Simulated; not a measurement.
# Cr2Eu4Si4, PBE: a self-consistent calculation at fixed positions

Program: an electronic-structure code (development build), plane waves with its own PAW datasets. The cell is a known structure type with other elements put in, at an estimated volume. It was generated, and needn't be a real material.

## Input

Lengths are in Å, energies in eV and positions fractional. Keys for the starting density, mixing and convergence are left out.

```yaml
crystal:
  lattice:
    - [2.16611492, 6.49834477, -5.462599]
    - [4.33222985, 0.0, 0.0]
    - [-2.16611492, 2.16611492, 5.462599]
  atoms:
    - { symbol: Cr, position: [0.0, 0.0, 0.0] }
    - { symbol: Cr, position: [0.5, 0.0, 0.5] }
    - { symbol: Eu, position: [0.125, 0.25, 0.625] }
    - { symbol: Eu, position: [0.625, 0.25, 0.125] }
    - { symbol: Eu, position: [0.375, 0.75, 0.875] }
    - { symbol: Eu, position: [0.875, 0.75, 0.375] }
    - { symbol: Si, position: [0.311, 0.378, 0.067] }
    - { symbol: Si, position: [0.811, 0.378, 0.567] }
    - { symbol: Si, position: [0.189, 0.622, 0.433] }
    - { symbol: Si, position: [0.689, 0.622, 0.933] }
kpoints:
  mp_grid: { grid: [3, 5, 3], shift: [0.0, 0.5, 0.5] }
magnetization:
  spin_polarized: true
scf:
  occupations: { method: methfessel_paxton, width: 0.0303 }
hamiltonian:
  pseudopotentials: { kind: paw }
  xc: pbe
basis:
  ecutwfc: 420
```

## Result

- Free energy: -44354.0702 eV per cell, -4435.4070 eV per atom (its zero depends on the PAW datasets)
- Energy extrapolated to zero smearing: -44354.0702 eV per cell
- Valence electrons: 112
- k-points at the start of the run: 23 (the crystal's symmetry wasn't imposed)
- Spin: collinear
- Total spin moment of the cell: about -8.0 μB

Electrons near each atom are the smooth valence density's integral over a sphere (radii in Å: Cr 1.40, Eu 1.40, Si 1.40). The spheres may overlap, only waves up to 11 Å⁻¹ are summed, and the values aren't ionic charges. The spin moments are the program's own, from other spheres that don't overlap.

| Atom | Electrons | Spin moment, μB |
|---|---|---|
| Cr 1 | 12.71 | -4.06 |
| Cr 2 | 12.71 | -4.06 |
| Eu 3 | 15.33 | 6.43 |
| Eu 4 | 15.33 | 6.43 |
| Eu 5 | 15.33 | -6.39 |
| Eu 6 | 15.33 | -6.39 |
| Si 7 | 3.58 | 0.08 |
| Si 8 | 3.58 | 0.08 |
| Si 9 | 3.58 | 0.07 |
| Si 10 | 3.58 | 0.07 |

Long-wave Fourier components of the smooth valence density, as its integral over the cell times exp(-iG·r), in electrons:

| h k l | d, Å | Re | Im |
|---|---|---|---|
| 1 0 -1 | 5.463 | -31.2 | 0.00 |
| 0 1 0 | 4.027 | 16.1 | 0.00 |
| 1 1 -1 | 4.027 | 16.1 | 0.01 |
| 2 0 0 | 4.027 | 16.1 | 0.01 |
| 1 0 1 | 4.027 | 16.1 | -0.01 |
| 1 -1 1 | 3.063 | -15.8 | 0.00 |
| 2 1 0 | 3.063 | -15.8 | 0.00 |
| 1 -1 -1 | 2.788 | 20.3 | 0.02 |
| 3 0 -1 | 2.788 | 20.4 | -0.02 |
| 2 1 -2 | 2.788 | 20.3 | 0.02 |
| 0 0 2 | 2.788 | 20.3 | 0.02 |
| 2 0 -2 | 2.731 | 49.7 | -0.01 |
| 2 -1 0 | 2.672 | 51.6 | 0.00 |
| 1 1 1 | 2.672 | 51.6 | 0.00 |

A later search on this cell and these settings reached a state 1.2 meV per atom lower, so the state above isn't the ground state.
